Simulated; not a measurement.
# Cr6Si2, PBE: a self-consistent calculation at fixed positions

Program: an electronic-structure code (development build), plane waves with its own PAW datasets. The cell is a known structure type with other elements put in, at an estimated volume. It was generated, and needn't be a real material.

## Input

Lengths are in Å, energies in eV and positions fractional. Keys for the starting density, mixing and convergence are left out.

```yaml
crystal:
  lattice:
    - [4.53644, 0.0, 0.0]
    - [0.0, 4.53644, 0.0]
    - [0.0, 0.0, 4.53644]
  atoms:
    - { symbol: Cr, position: [0.25, 0.0, 0.5] }
    - { symbol: Cr, position: [0.5, 0.75, 0.0] }
    - { symbol: Cr, position: [0.75, 0.0, 0.5] }
    - { symbol: Cr, position: [0.5, 0.25, 0.0] }
    - { symbol: Cr, position: [0.0, 0.5, 0.75] }
    - { symbol: Cr, position: [0.0, 0.5, 0.25] }
    - { symbol: Si, position: [0.0, 0.0, 0.0] }
    - { symbol: Si, position: [0.5, 0.5, 0.5] }
kpoints:
  mp_grid: { grid: [4, 4, 4], shift: [0.0, 0.0, 0.0] }
magnetization:
  spin_polarized: false
scf:
  occupations: { method: fermi_dirac }
  lower_state_search: "off"
hamiltonian:
  pseudopotentials: { kind: paw }
  xc: pbe
basis:
  ecutwfc: 420
```

## Result

- Free energy: -21540.9062 eV per cell, -2692.6133 eV per atom (its zero depends on the PAW datasets)
- Energy extrapolated to zero smearing: -21540.8095 eV per cell
- Valence electrons: 92
- k-points at the start of the run: 10
- Spin: not polarised

Electrons near each atom are the smooth valence density's integral over a sphere (radii in Å: Cr 1.40, Si 1.40). The spheres may overlap, only waves up to 11 Å⁻¹ are summed, and the values aren't ionic charges.

| Atom | Electrons |
|---|---|
| Cr 1 | 14.02 |
| Cr 2 | 14.02 |
| Cr 3 | 14.02 |
| Cr 4 | 14.02 |
| Cr 5 | 14.02 |
| Cr 6 | 14.02 |
| Si 7 | 4.03 |
| Si 8 | 4.03 |

Long-wave Fourier components of the smooth valence density, as its integral over the cell times exp(-iG·r), in electrons:

| h k l | d, Å | Re | Im |
|---|---|---|---|
| 0 1 1 | 3.208 | -17.1 | 0.00 |
| 0 1 -1 | 3.208 | -17.1 | 0.00 |
| 1 0 1 | 3.208 | -17.1 | 0.00 |
| 1 0 -1 | 3.208 | -17.1 | 0.00 |
| 1 1 0 | 3.208 | -17.1 | 0.00 |
| 1 -1 0 | 3.208 | -17.1 | 0.00 |
| 0 0 2 | 2.268 | 15.7 | 0.00 |
| 0 2 0 | 2.268 | 15.7 | 0.00 |
| 2 0 0 | 2.268 | 15.7 | 0.00 |
| 0 1 2 | 2.029 | 26.6 | 0.00 |
| 0 1 -2 | 2.029 | 26.6 | 0.00 |
| 0 2 1 | 2.029 | -26.6 | 0.00 |
| 0 2 -1 | 2.029 | -26.6 | 0.00 |
| 1 0 2 | 2.029 | -26.6 | 0.00 |

This state isn't known to be the ground state.
